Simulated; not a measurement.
# Gd2O2S, PBE with spin-orbit coupling: a self-consistent calculation at fixed positions

Program: an electronic-structure code (development build), plane waves with its own PAW datasets. The cell is strained, with displaced atoms. It was generated, and needn't be a real material.

## Input

Lengths are in Å, energies in eV and positions fractional. Keys for the starting density, mixing and convergence are left out.

```yaml
crystal:
  lattice:
    - [3.871859, 0.018002, 0.016333]
    - [-1.92034, 3.314597, -0.005327]
    - [0.028255, 0.005672, 6.681465]
  atoms:
    - { symbol: Gd, position: [0.315936, 0.65379, 0.246694], spin: 7, spin_axis: [0.00423, 0.00085, 0.99999] }
    - { symbol: Gd, position: [0.634495, 0.29072, 0.76795], spin: -7, spin_axis: [0.00423, 0.00085, 0.99999] }
    - { symbol: O, position: [0.276591, 0.683899, 0.633079] }
    - { symbol: O, position: [0.679531, 0.321988, 0.345015] }
    - { symbol: S, position: [0.022051, 0.017807, 0.011422] }
kpoints:
  mp_grid: { grid: [5, 5, 3], shift: [0.0, 0.0, 0.5] }
magnetization:
  noncollinear: true
  spin_orbit: true
scf:
  occupations: { method: fermi_dirac, width: 0.143 }
hamiltonian:
  pseudopotentials: { kind: paw_fr }
  xc: pbe
basis:
  ecutwfc: 420
```

## Result

- Free energy: -20730.8832 eV per cell, -4146.1766 eV per atom (its zero depends on the PAW datasets)
- Energy extrapolated to zero smearing: -20730.8827 eV per cell
- Valence electrons: 54
- k-points at the start of the run: 75
- Spin: spinor wavefunctions
- Total spin moment of the cell: about (0.0, 0.0, 0.0) μB

Electrons near each atom are the smooth valence density's integral over a sphere (radii in Å: Gd 1.40, O 0.95, S 1.32). The spheres may overlap, only waves up to 11 Å⁻¹ are summed, and the values aren't ionic charges. The spin moments are the program's own, under a smooth weight round each atom that overlaps its neighbours', so an atom can show some of a neighbour's spin and they needn't add up to the total.

| Atom | Electrons | Spin moment (x, y, z), μB |
|---|---|---|
| Gd 1 | 15.82 | 2.70, -1.76, 5.74 |
| Gd 2 | 15.76 | -2.70, 1.75, -5.74 |
| O 3 | 5.63 | -0.05, 0.03, -0.10 |
| O 4 | 5.65 | 0.06, -0.04, 0.13 |
| S 5 | 5.62 | 0.00, 0.00, 0.00 |

Long-wave Fourier components of the smooth valence density, as the integral over the cell of the density times exp(-iG·r), in electrons:

| h k l | d, Å | Re | Im |
|---|---|---|---|
| 0 0 1 | 6.681 | 0.09 | -0.99 |
| 1 0 0 | 3.359 | -11.9 | -2.79 |
| 0 0 2 | 3.341 | -21.6 | 1.31 |
| 1 -1 0 | 3.332 | -16.2 | -0.99 |
| 0 1 0 | 3.324 | -10.2 | -1.91 |
| 1 0 1 | 3.011 | -7.13 | -0.83 |
| 1 0 -1 | 2.991 | 13.9 | 2.76 |
| 1 -1 1 | 2.990 | 18.8 | -1.48 |
| 0 1 1 | 2.978 | 16.6 | 1.63 |
| 1 -1 -1 | 2.974 | -6.55 | 0.41 |
| 0 1 -1 | 2.974 | -7.39 | -5.15 |
| 1 0 2 | 2.378 | 2.36 | -1.75 |
| 1 -1 2 | 2.367 | 18.2 | 0.36 |
| 1 0 -2 | 2.359 | 19.3 | 2.61 |

This state isn't known to be the ground state.
